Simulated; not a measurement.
# H12B4, r2SCAN: a self-consistent calculation at fixed positions

Program: an electronic-structure code (development build), plane waves with its own PAW datasets. The cell is a known structure type with other elements put in, at an estimated volume, with no exact symmetry. It was generated, and needn't be a real material.

## Input

Lengths are in Å, energies in eV and positions fractional. Keys for the starting density, mixing and convergence are left out.

```yaml
crystal:
  lattice:
    - [4.58588387, -0.00170243, 0.06024709]
    - [-0.0025132, 6.78811801, -0.12194084]
    - [-1.51836521, -0.10340623, 5.3737292]
  atoms:
    - { symbol: H, position: [0.208671, 0.507822, 0.79565] }
    - { symbol: H, position: [0.307025, 0.997381, 0.68643] }
    - { symbol: H, position: [0.803896, 0.509102, 0.188288] }
    - { symbol: H, position: [0.702214, 0.99137, 0.308271] }
    - { symbol: H, position: [0.11568, 0.379491, 0.470426] }
    - { symbol: H, position: [0.38663, 0.874744, 0.024576] }
    - { symbol: H, position: [0.870434, 0.622961, 0.526431] }
    - { symbol: H, position: [0.620398, 0.129831, 0.98727] }
    - { symbol: H, position: [0.79412, 0.339256, 0.660736] }
    - { symbol: H, position: [0.698596, 0.862951, 0.823279] }
    - { symbol: H, position: [0.210945, 0.64361, 0.327605] }
    - { symbol: H, position: [0.310477, 0.14107, 0.173522] }
    - { symbol: B, position: [0.004603, 0.467803, 0.632284] }
    - { symbol: B, position: [0.476969, 0.954924, 0.844277] }
    - { symbol: B, position: [0.998842, 0.539465, 0.370598] }
    - { symbol: B, position: [0.509021, 0.043917, 0.147066] }
kpoints:
  mp_grid: { grid: [4, 3, 4], shift: [0.0, 0.5, 0.5] }
magnetization:
  spin_polarized: false
scf:
  occupations: { method: fermi_dirac }
  lower_state_search: "off"
hamiltonian:
  pseudopotentials: { kind: paw }
  xc: r2scan
basis:
  ecutwfc: 500
```

## Result

- Free energy: -817.0566 eV per cell, -51.0660 eV per atom (its zero depends on the PAW datasets)
- Energy extrapolated to zero smearing: -817.0566 eV per cell
- Valence electrons: 24
- k-points at the start of the run: 24
- Spin: not polarised

Electrons near each atom are the smooth valence density's integral over a sphere (radii in Å: H 0.66, B 1.15). The spheres may overlap, only waves up to 11 Å⁻¹ are summed, and the values aren't ionic charges.

| Atom | Electrons |
|---|---|
| H 1 | 0.83 |
| H 2 | 0.91 |
| H 3 | 0.80 |
| H 4 | 0.82 |
| H 5 | 0.80 |
| H 6 | 0.77 |
| H 7 | 0.79 |
| H 8 | 0.74 |
| H 9 | 0.69 |
| H 10 | 0.78 |
| H 11 | 0.73 |
| H 12 | 0.82 |
| B 13 | 3.69 |
| B 14 | 3.54 |
| B 15 | 3.72 |
| B 16 | 3.62 |

Long-wave Fourier components of the smooth valence density, as its integral over the cell times exp(-iG·r), in electrons:

| h k l | d, Å | Re | Im |
|---|---|---|---|
| 0 1 0 | 6.785 | 0.01 | 0.20 |
| 0 0 1 | 5.391 | -0.58 | -0.02 |
| 1 0 0 | 4.429 | -0.21 | -0.14 |
| 0 1 -1 | 4.299 | 7.11 | -0.11 |
| 0 1 1 | 4.146 | 6.51 | -0.03 |
| 1 0 -1 | 3.963 | -7.25 | -0.01 |
| 1 -1 0 | 3.727 | -10.2 | -0.05 |
| 1 1 0 | 3.691 | -9.82 | 0.06 |
| 1 1 -1 | 3.449 | -1.51 | -0.21 |
| 1 -1 -1 | 3.396 | 1.95 | -0.07 |
| 0 2 0 | 3.392 | 8.28 | -0.23 |
| 1 0 1 | 3.055 | -5.12 | -0.02 |
| 0 2 -1 | 2.921 | 3.66 | -0.06 |
| 0 2 1 | 2.824 | -4.30 | -0.05 |

This state isn't known to be the ground state.
